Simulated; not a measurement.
# CeIr5, LDA +U with spin-orbit coupling: a self-consistent calculation at fixed positions

Program: an electronic-structure code (development build), plane waves with its own PAW datasets. The cell is a known structure type with other elements put in, then strained and with its atoms displaced. It was generated, and needn't be a real material.

## Input

Lengths are in Å, energies in eV and positions fractional. Keys for the starting density, mixing and convergence are left out.

```yaml
crystal:
  lattice:
    - [5.330622, 0.155348, -0.017074]
    - [-2.530775, 4.398818, -0.022617]
    - [-0.013977, -0.029449, 4.152725]
  atoms:
    - { symbol: Ce, position: [0.983192, 0.0171, 0.997595] }
    - { symbol: Ir, position: [0.340369, 0.673218, 0.001944] }
    - { symbol: Ir, position: [0.687631, 0.352983, 0.031357] }
    - { symbol: Ir, position: [0.506656, 0.010088, 0.526074] }
    - { symbol: Ir, position: [0.515811, 0.50409, 0.491366] }
    - { symbol: Ir, position: [0.003804, 0.5056, 0.489087] }
kpoints:
  mp_grid: { grid: [4, 4, 4], shift: [0.0, 0.0, 0.0] }
magnetization:
  noncollinear: true
  spin_orbit: true
scf:
  occupations: { method: fermi_dirac }
hamiltonian:
  pseudopotentials: { kind: paw_fr }
  xc: lda
  hubbard:
    projectors: all-electron-ortho-atomic
    sites: [{ species: Ir, l: d, u_eff: 5.98 }]
basis:
  ecutwfc: 420
```

## Result

- Free energy: -64850.8547 eV per cell, -10808.4758 eV per atom (its zero depends on the PAW datasets)
- Energy extrapolated to zero smearing: -64850.7472 eV per cell
- Valence electrons: 97
- k-points at the start of the run: 36
- Spin: spinor wavefunctions, with every site's spin moment under 0.01 μB

Electrons near each atom are the smooth valence density's integral over a sphere (radii in Å: Ce 1.40, Ir 1.40). The spheres may overlap, only waves up to 11 Å⁻¹ are summed, and the values aren't ionic charges.

| Atom | Electrons |
|---|---|
| Ce 1 | 9.32 |
| Ir 2 | 16.42 |
| Ir 3 | 16.58 |
| Ir 4 | 16.49 |
| Ir 5 | 16.55 |
| Ir 6 | 16.44 |

Eigenvalues of the Hubbard occupation matrices (spin and orbital together):

- Ir 2 5d: 0.68 0.68 0.72 0.72 0.84 0.84 0.88 0.88 0.92 0.92
- Ir 3 5d: 0.68 0.68 0.72 0.72 0.83 0.83 0.87 0.87 0.91 0.91
- Ir 4 5d: 0.69 0.69 0.72 0.72 0.79 0.79 0.90 0.90 0.92 0.92
- Ir 5 5d: 0.69 0.69 0.72 0.72 0.79 0.79 0.90 0.90 0.92 0.92
- Ir 6 5d: 0.69 0.69 0.73 0.73 0.79 0.79 0.90 0.90 0.92 0.92

Long-wave Fourier components of the smooth valence density, as its integral over the cell times exp(-iG·r), in electrons:

| h k l | d, Å | Re | Im |
|---|---|---|---|
| 1 0 0 | 4.698 | -18.2 | 3.52 |
| 0 1 0 | 4.470 | -19.9 | 0.33 |
| 1 -1 0 | 4.460 | -19.3 | 0.29 |
| 0 0 1 | 4.152 | -5.67 | -2.03 |
| 1 0 -1 | 3.131 | 3.79 | 0.90 |
| 1 0 1 | 3.092 | 7.16 | -0.94 |
| 0 1 -1 | 3.063 | 5.51 | -3.68 |
| 1 -1 1 | 3.042 | 2.77 | 1.96 |
| 1 -1 -1 | 3.036 | 6.04 | 2.67 |
| 0 1 1 | 3.022 | 2.73 | 4.79 |
| 1 1 0 | 2.668 | 11.8 | -2.62 |
| 2 -1 0 | 2.662 | 12.0 | 0.94 |
| 1 -2 0 | 2.537 | 11.0 | 2.35 |
| 2 0 0 | 2.349 | 16.2 | -0.38 |

A later search on this cell and these settings reached a lower state, so the state above isn't the ground state. An open f shell has many self-consistent states, and a run often ends in a higher one.
